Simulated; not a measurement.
# C6Ge2Se6, a composed functional: a self-consistent calculation at fixed positions

Program: an electronic-structure code (development build), plane waves with its own PAW datasets. The cell is a known structure type with other elements put in, then strained and with its atoms displaced. It was generated, and needn't be a real material.

## Input

Lengths are in Å, energies in eV and positions fractional. Keys for the starting density, mixing and convergence are left out.

```yaml
crystal:
  lattice:
    - [3.653555, -0.003605, 0.01229]
    - [-1.8299, 3.155793, -0.006008]
    - [0.061452, 0.000792, 18.270141]
  atoms:
    - { symbol: C, position: [0.315998, 0.71126, 0.245463] }
    - { symbol: C, position: [0.653482, 0.326978, 0.744943] }
    - { symbol: C, position: [0.349336, 0.665803, 0.587505] }
    - { symbol: C, position: [0.687667, 0.343993, 0.097439] }
    - { symbol: C, position: [0.373017, 0.703743, 0.910383] }
    - { symbol: C, position: [0.651079, 0.331923, 0.409894] }
    - { symbol: Ge, position: [0.972333, 0.980978, 0.002179] }
    - { symbol: Ge, position: [0.013923, 0.99977, 0.496378] }
    - { symbol: Se, position: [0.305442, 0.644147, 0.118591] }
    - { symbol: Se, position: [0.680839, 0.337747, 0.628007] }
    - { symbol: Se, position: [0.285313, 0.628552, 0.370313] }
    - { symbol: Se, position: [0.680079, 0.299971, 0.877369] }
    - { symbol: Se, position: [0.302779, 0.668669, 0.749872] }
    - { symbol: Se, position: [0.638215, 0.319788, 0.243655] }
kpoints:
  mp_grid: { grid: [6, 6, 1], shift: [0.0, 0.0, 0.5] }
magnetization:
  spin_polarized: false
scf:
  occupations: { method: methfessel_paxton, width: 0.0211 }
  lower_state_search: "off"
hamiltonian:
  pseudopotentials: { kind: paw }
  xc: { exchange: { pbe: 0.73, rpw86: 0.27 }, correlation: lyp }
basis:
  ecutwfc: 420
```

## Result

- Free energy: -42958.2203 eV per cell, -3068.4443 eV per atom (its zero depends on the PAW datasets)
- Energy extrapolated to zero smearing: -42958.2203 eV per cell
- Valence electrons: 148
- k-points at the start of the run: 20
- Spin: not polarised

Electrons near each atom are the smooth valence density's integral over a sphere (radii in Å: C 1.06, Ge 1.40, Se 1.40). The spheres may overlap, only waves up to 11 Å⁻¹ are summed, and the values aren't ionic charges.

| Atom | Electrons |
|---|---|
| C 1 | 3.71 |
| C 2 | 3.69 |
| C 3 | 3.44 |
| C 4 | 3.57 |
| C 5 | 3.54 |
| C 6 | 3.45 |
| Ge 7 | 12.53 |
| Ge 8 | 12.52 |
| Se 9 | 15.24 |
| Se 10 | 15.10 |
| Se 11 | 15.04 |
| Se 12 | 15.15 |
| Se 13 | 15.22 |
| Se 14 | 15.31 |

Long-wave Fourier components of the smooth valence density, as its integral over the cell times exp(-iG·r), in electrons:

| h k l | d, Å | Re | Im |
|---|---|---|---|
| 0 0 1 | 18.270 | 1.64 | -0.53 |
| 0 0 2 | 9.135 | -4.88 | -1.49 |
| 0 0 3 | 6.090 | 0.91 | -1.70 |
| 0 0 4 | 4.567 | -5.14 | 1.69 |
| 0 0 5 | 3.654 | -2.19 | -1.70 |
| 1 -1 0 | 3.164 | -26.6 | -0.87 |
| 1 0 0 | 3.159 | -15.2 | -2.12 |
| 0 1 0 | 3.154 | -20.9 | -1.97 |
| 1 -1 1 | 3.121 | 3.26 | -1.01 |
| 1 0 1 | 3.116 | -11.4 | 3.28 |
| 1 -1 -1 | 3.115 | -7.78 | 6.53 |
| 1 0 -1 | 3.110 | 8.53 | 2.97 |
| 0 1 1 | 3.108 | 7.79 | 3.48 |
| 0 1 -1 | 3.108 | -4.06 | -1.34 |

This state isn't known to be the ground state.
